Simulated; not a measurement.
# Hg2Pt2I, PBE: a self-consistent calculation at fixed positions

Program: an electronic-structure code (development build), plane waves with its own PAW datasets. The cell is a crystal's, with a point defect. It was generated, and needn't be a real material.

## Input

Lengths are in Å, energies in eV and positions fractional. Keys for the starting density, mixing and convergence are left out.

```yaml
crystal:
  lattice:
    - [3.412055, -0.043318, -4.299129]
    - [-0.083712, 3.289598, -0.031375]
    - [3.469737, -0.124106, 4.343932]
  atoms:
    - { symbol: Hg, position: [0.975817, 0.963003, 0.96464] }
    - { symbol: Hg, position: [0.506224, 0.976144, 0.505079] }
    - { symbol: Pt, position: [0.992722, 0.466036, 0.514182] }
    - { symbol: Pt, position: [0.500253, 0.505256, 0.005692] }
    - { symbol: I, position: [0.27311, 0.080643, 0.737999] }
kpoints:
  mp_grid: { grid: [4, 6, 4], shift: [0.5, 0.5, 0.0] }
magnetization:
  spin_polarized: false
scf:
  occupations: { method: fermi_dirac, width: 0.0107 }
  lower_state_search: "off"
hamiltonian:
  pseudopotentials: { kind: paw }
  xc: pbe
basis:
  ecutwfc: 420
```

## Result

- Free energy: -60172.0389 eV per cell, -12034.4078 eV per atom (its zero depends on the PAW datasets)
- Energy extrapolated to zero smearing: -60172.0380 eV per cell
- Valence electrons: 93
- k-points at the start of the run: 48
- Spin: not polarised

Electrons near each atom are the smooth valence density's integral over a sphere (radii in Å: Hg 1.40, Pt 1.40, I 1.40). The spheres may overlap, only waves up to 11 Å⁻¹ are summed, and the values aren't ionic charges.

| Atom | Electrons |
|---|---|
| Hg 1 | 18.84 |
| Hg 2 | 19.23 |
| Pt 3 | 17.34 |
| Pt 4 | 17.40 |
| I 5 | 17.17 |

Long-wave Fourier components of the smooth valence density, as its integral over the cell times exp(-iG·r), in electrons:

| h k l | d, Å | Re | Im |
|---|---|---|---|
| 0 0 1 | 5.413 | -1.37 | 19.1 |
| 1 0 0 | 5.348 | -2.17 | -9.89 |
| 1 0 -1 | 4.321 | -8.94 | -0.73 |
| 1 0 1 | 3.437 | 13.3 | 4.27 |
| 0 1 0 | 3.286 | 12.3 | -2.36 |
| 0 1 -1 | 2.874 | -5.56 | -6.93 |
| 1 -1 0 | 2.834 | 3.67 | -5.54 |
| 1 1 0 | 2.767 | -6.04 | -7.17 |
| 0 1 1 | 2.748 | 2.67 | 14.0 |
| 0 0 2 | 2.707 | 32.0 | 0.31 |
| 2 0 0 | 2.674 | 32.6 | 5.95 |
| 1 0 -2 | 2.669 | 1.93 | 6.59 |
| 2 0 -1 | 2.645 | 3.33 | 8.33 |
| 1 1 -1 | 2.639 | 33.7 | 12.7 |

This state isn't known to be the ground state.
